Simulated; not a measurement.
# Er3Si2, PBE: a self-consistent calculation at fixed positions

Program: an electronic-structure code (development build), plane waves with its own PAW datasets. The system is an isolated atom, molecule or cluster in a periodic box.

## Input

Lengths are in Å, energies in eV and positions fractional. Keys for the starting density, mixing and convergence are left out.

```yaml
crystal:
  lattice:
    - [12.701347, 0.0, 0.0]
    - [0.0, 11.84855, 0.0]
    - [0.0, 0.0, 15.107138]
  atoms:
    - { symbol: Er, position: [0.370915018, 0.509326881, 0.478481652] }
    - { symbol: Si, position: [0.536243292, 0.397611544, 0.558259961] }
    - { symbol: Er, position: [0.443895735, 0.556948171, 0.688152689] }
    - { symbol: Si, position: [0.43634037, 0.509942765, 0.311847311] }
    - { symbol: Er, position: [0.629084982, 0.602388456, 0.540136721] }
kpoints:
  mp_grid: { grid: [1, 1, 1], shift: [0.0, 0.0, 0.0] }
magnetization:
  spin_polarized: false
scf:
  occupations: { method: gaussian, width: 0.0828 }
  lower_state_search: "off"
hamiltonian:
  pseudopotentials: { kind: paw }
  xc: pbe
basis:
  ecutwfc: 420
```

## Result

- Free energy: -37520.9280 eV per cell, -7504.1856 eV per atom (its zero depends on the PAW datasets)
- Energy extrapolated to zero smearing: -37520.7344 eV per cell
- Valence electrons: 74
- k-points at the start of the run: 1
- Spin: not polarised

Electrons near each atom are the smooth valence density's integral over a sphere (radii in Å: Er 1.40, Si 1.40). The spheres may overlap, only waves up to 11 Å⁻¹ are summed, and the values aren't ionic charges.

| Atom | Electrons |
|---|---|
| Er 1 | 20.08 |
| Si 2 | 3.04 |
| Er 3 | 19.99 |
| Si 4 | 2.80 |
| Er 5 | 20.01 |

Long-wave Fourier components of the smooth valence density, as its integral over the cell times exp(-iG·r), in electrons:

| h k l | d, Å | Re | Im |
|---|---|---|---|
| 0 0 1 | 15.107 | -55.3 | 19.9 |
| 1 0 0 | 12.701 | -56.7 | -7.92 |
| 0 1 0 | 11.848 | -64.7 | 19.0 |
| 1 0 1 | 9.722 | 39.5 | -14.9 |
| 1 0 -1 | 9.722 | 41.2 | 20.6 |
| 0 1 1 | 9.323 | 39.4 | -30.8 |
| 0 1 -1 | 9.323 | 56.6 | 3.06 |
| 1 1 0 | 8.664 | 44.8 | -3.85 |
| 1 -1 0 | 8.664 | 54.5 | 24.3 |
| 0 0 2 | 7.554 | 22.7 | -18.6 |
| 1 1 1 | 7.516 | -21.5 | 19.4 |
| 1 1 -1 | 7.516 | -36.5 | -11.3 |
| 1 -1 1 | 7.516 | -48.0 | 0.21 |
| 1 -1 -1 | 7.516 | -34.3 | -30.4 |

This state isn't known to be the ground state.
